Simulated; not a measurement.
# K4Ge2As4, a composed functional: a self-consistent calculation at fixed positions

Program: an electronic-structure code (development build), plane waves with its own PAW datasets. The cell is a crystal's, with a point defect. It was generated, and needn't be a real material.

## Input

Lengths are in Å, energies in eV and positions fractional. Keys for the starting density, mixing and convergence are left out.

```yaml
crystal:
  lattice:
    - [-0.050243, 0.068771, 6.454701]
    - [6.63702, -3.427645, 3.139449]
    - [6.729596, 3.507709, -3.241439]
  atoms:
    - { symbol: K, position: [0.332638, 0.025716, 0.700478] }
    - { symbol: K, position: [0.640867, 2.7e-05, 0.279295] }
    - { symbol: K, position: [0.139922, 0.718501, 0.014301] }
    - { symbol: K, position: [0.852059, 0.283359, 0.979919] }
    - { symbol: Ge, position: [0.250834, 0.493032, 0.516727] }
    - { symbol: As, position: [0.698656, 0.521656, 0.475225] }
    - { symbol: As, position: [0.33061, 0.774945, 0.431964] }
    - { symbol: Ge, position: [0.664337, 0.233939, 0.564312] }
    - { symbol: As, position: [0.182917, 0.412816, 0.789633] }
    - { symbol: As, position: [0.818766, 0.564199, 0.215649] }
kpoints:
  mp_grid: { grid: [2, 2, 2], shift: [0, 0, 0] }
magnetization:
  spin_polarized: false
scf:
  occupations: { method: fermi_dirac }
hamiltonian:
  pseudopotentials: { kind: paw }
  xc: { exchange: pbesol, correlation: pbesol, exx: { coeff: 0.052 } }
basis:
  ecutwfc: 420
```

## Result

The hybrid ran on the mesh above. Its free energy and density were then corrected to a 4×3×3 mesh, by adding the change that a PBEsol run showed between the two meshes.

- Free energy: -33847.6015 eV per cell, -3384.7602 eV per atom (its zero depends on the PAW datasets)
- Valence electrons: 124
- k-points at the start of the run: 8
- Spin: not polarised

Electrons near each atom are the smooth valence density's integral over a sphere (radii in Å: K 1.40, Ge 1.40, As 1.40). The spheres may overlap, only waves up to 11 Å⁻¹ are summed, and the values aren't ionic charges.

| Atom | Electrons |
|---|---|
| K 1 | 7.83 |
| K 2 | 7.82 |
| K 3 | 7.84 |
| K 4 | 7.84 |
| Ge 5 | 13.09 |
| As 6 | 14.28 |
| As 7 | 14.22 |
| Ge 8 | 13.04 |
| As 9 | 14.05 |
| As 10 | 14.00 |

Long-wave Fourier components of the smooth valence density, as its integral over the cell times exp(-iG·r), in electrons:

| h k l | d, Å | Re | Im |
|---|---|---|---|
| 0 1 1 | 6.682 | 36.5 | -1.03 |
| 0 0 1 | 6.234 | -32.3 | -1.40 |
| 0 1 0 | 6.172 | -34.6 | -0.98 |
| 1 0 -1 | 5.847 | 1.29 | -0.51 |
| 1 1 0 | 5.776 | 1.85 | -2.51 |
| 1 0 0 | 4.797 | -5.09 | -1.31 |
| 1 1 -1 | 4.696 | -0.40 | 3.14 |
| 1 -1 -1 | 3.903 | 16.9 | -2.27 |
| 1 1 1 | 3.891 | -25.2 | 0.20 |
| 1 0 -2 | 3.878 | -18.1 | -0.23 |
| 1 2 0 | 3.807 | 19.7 | 3.96 |
| 0 1 2 | 3.780 | -23.8 | 0.70 |
| 0 2 1 | 3.738 | -27.0 | -1.25 |
| 1 -1 -2 | 3.693 | 2.44 | -0.06 |

This state isn't known to be the ground state.
